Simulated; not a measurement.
# Tl6Ni2O2, r2SCAN: a self-consistent calculation at fixed positions

Program: an electronic-structure code (development build), plane waves with its own PAW datasets. The cell is a known structure type with other elements put in, at an estimated volume. It was generated, and needn't be a real material.

## Input

Lengths are in Å, energies in eV and positions fractional. Keys for the starting density, mixing and convergence are left out.

```yaml
crystal:
  lattice:
    - [0.0, 7.0242397, 0.0]
    - [7.0242397, 0.0, 0.0]
    - [3.51211934, 3.51211934, -4.96711482]
  atoms:
    - { symbol: Tl, position: [0.25, 0.22778, 0.5] }
    - { symbol: Tl, position: [0.75, 0.77222, 0.5] }
    - { symbol: Tl, position: [0.26133, 0.26133, 0.97734] }
    - { symbol: Tl, position: [0.23867, 0.73867, 0.02266] }
    - { symbol: Tl, position: [0.73867, 0.73867, 0.02266] }
    - { symbol: Tl, position: [0.76133, 0.26133, 0.97734] }
    - { symbol: Ni, position: [0.25, 0.7501, 0.5] }
    - { symbol: Ni, position: [0.75, 0.2499, 0.5] }
    - { symbol: O, position: [0.0, 0.0, 0.0] }
    - { symbol: O, position: [0.5, 0.5, 0.0] }
kpoints:
  mp_grid: { grid: [3, 3, 4], shift: [0.5, 0.5, 0.0] }
magnetization:
  spin_polarized: false
scf:
  occupations: { method: fermi_dirac }
  lower_state_search: "off"
hamiltonian:
  pseudopotentials: { kind: paw }
  xc: r2scan
basis:
  ecutwfc: 500
```

## Result

- Free energy: -81570.2194 eV per cell, -8157.0219 eV per atom (its zero depends on the PAW datasets)
- Energy extrapolated to zero smearing: -81570.0509 eV per cell
- Valence electrons: 126
- k-points at the start of the run: 19
- Spin: not polarised

Electrons near each atom are the smooth valence density's integral over a sphere (radii in Å: Tl 1.40, Ni 1.38, O 0.95). The spheres may overlap, only waves up to 11 Å⁻¹ are summed, and the values aren't ionic charges.

| Atom | Electrons |
|---|---|
| Tl 1 | 11.19 |
| Tl 2 | 11.19 |
| Tl 3 | 11.19 |
| Tl 4 | 11.19 |
| Tl 5 | 11.19 |
| Tl 6 | 11.19 |
| Ni 7 | 16.97 |
| Ni 8 | 16.97 |
| O 9 | 5.57 |
| O 10 | 5.57 |

Long-wave Fourier components of the smooth valence density, as its integral over the cell times exp(-iG·r), in electrons:

| h k l | d, Å | Re | Im |
|---|---|---|---|
| 0 1 0 | 5.735 | -0.05 | 0.00 |
| 0 1 1 | 5.735 | 0.05 | 0.00 |
| 0 0 1 | 4.967 | -1.53 | 0.00 |
| 1 1 1 | 4.967 | -1.32 | 0.00 |
| 1 -1 0 | 4.967 | -1.32 | 0.00 |
| 1 1 0 | 3.512 | 23.1 | 0.00 |
| 1 1 2 | 3.512 | 23.1 | 0.00 |
| 1 -1 1 | 3.512 | 23.1 | 0.00 |
| 1 -1 -1 | 3.512 | 23.1 | 0.00 |
| 0 2 1 | 3.512 | 22.3 | 0.00 |
| 2 0 1 | 3.512 | 22.9 | 0.00 |
| 0 1 2 | 2.995 | 7.86 | 0.00 |
| 0 1 -1 | 2.995 | -7.86 | 0.00 |
| 1 2 1 | 2.995 | 3.80 | 0.00 |

This state isn't known to be the ground state.
